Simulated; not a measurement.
# Mn4Ge4, PBE: a self-consistent calculation at fixed positions

Program: an electronic-structure code (development build), plane waves with its own PAW datasets. The cell is a known structure type with other elements put in, then strained and with its atoms displaced. It was generated, and needn't be a real material.

## Input

Lengths are in Å, energies in eV and positions fractional. Keys for the starting density, mixing and convergence are left out.

```yaml
crystal:
  lattice:
    - [5.146462, 0.025247, 0.003984]
    - [0.033885, 7.243808, 0.251102]
    - [0.002673, 0.125551, 3.576225]
  atoms:
    - { symbol: Mn, position: [0.133083, 0.162836, 0.268712] }
    - { symbol: Mn, position: [0.881715, 0.815067, 0.734559] }
    - { symbol: Mn, position: [0.608439, 0.314186, 0.737438] }
    - { symbol: Mn, position: [0.358302, 0.683937, 0.267663] }
    - { symbol: Ge, position: [0.612603, 0.03698, 0.228653] }
    - { symbol: Ge, position: [0.364192, 0.007908, 0.739723] }
    - { symbol: Ge, position: [0.096372, 0.444761, 0.787628] }
    - { symbol: Ge, position: [0.887077, 0.512247, 0.246812] }
kpoints:
  mp_grid: { grid: [4, 3, 5], shift: [0.0, 0.5, 0.0] }
magnetization:
  spin_polarized: false
scf:
  occupations: { method: fermi_dirac }
  lower_state_search: "off"
hamiltonian:
  pseudopotentials: { kind: paw }
  xc: pbe
basis:
  ecutwfc: 420
```

## Result

- Free energy: -32765.6197 eV per cell, -4095.7025 eV per atom (its zero depends on the PAW datasets)
- Energy extrapolated to zero smearing: -32765.2860 eV per cell
- Valence electrons: 116
- k-points at the start of the run: 31
- Spin: not polarised

Electrons near each atom are the smooth valence density's integral over a sphere (radii in Å: Mn 1.40, Ge 1.40). The spheres may overlap, only waves up to 11 Å⁻¹ are summed, and the values aren't ionic charges.

| Atom | Electrons |
|---|---|
| Mn 1 | 14.45 |
| Mn 2 | 14.03 |
| Mn 3 | 14.29 |
| Mn 4 | 13.96 |
| Ge 5 | 13.41 |
| Ge 6 | 13.56 |
| Ge 7 | 13.54 |
| Ge 8 | 13.55 |

Long-wave Fourier components of the smooth valence density, as its integral over the cell times exp(-iG·r), in electrons:

| h k l | d, Å | Re | Im |
|---|---|---|---|
| 0 1 0 | 7.230 | 2.17 | -6.22 |
| 1 0 0 | 5.146 | 1.98 | -3.06 |
| 1 1 0 | 4.212 | -19.4 | -0.47 |
| 1 -1 0 | 4.174 | -17.2 | -6.13 |
| 0 2 0 | 3.615 | 9.91 | -2.71 |
| 0 0 1 | 3.570 | -1.22 | -0.16 |
| 0 1 1 | 3.293 | 0.98 | -1.35 |
| 0 1 -1 | 3.116 | -4.96 | -1.17 |
| 1 2 0 | 2.971 | -14.0 | 6.24 |
| 1 -2 0 | 2.945 | 18.0 | -6.22 |
| 1 0 1 | 2.935 | -2.80 | 1.20 |
| 1 0 -1 | 2.932 | 5.25 | 0.32 |
| 1 1 1 | 2.781 | -23.3 | -1.36 |
| 1 -1 -1 | 2.767 | -24.9 | -2.19 |

This state isn't known to be the ground state.
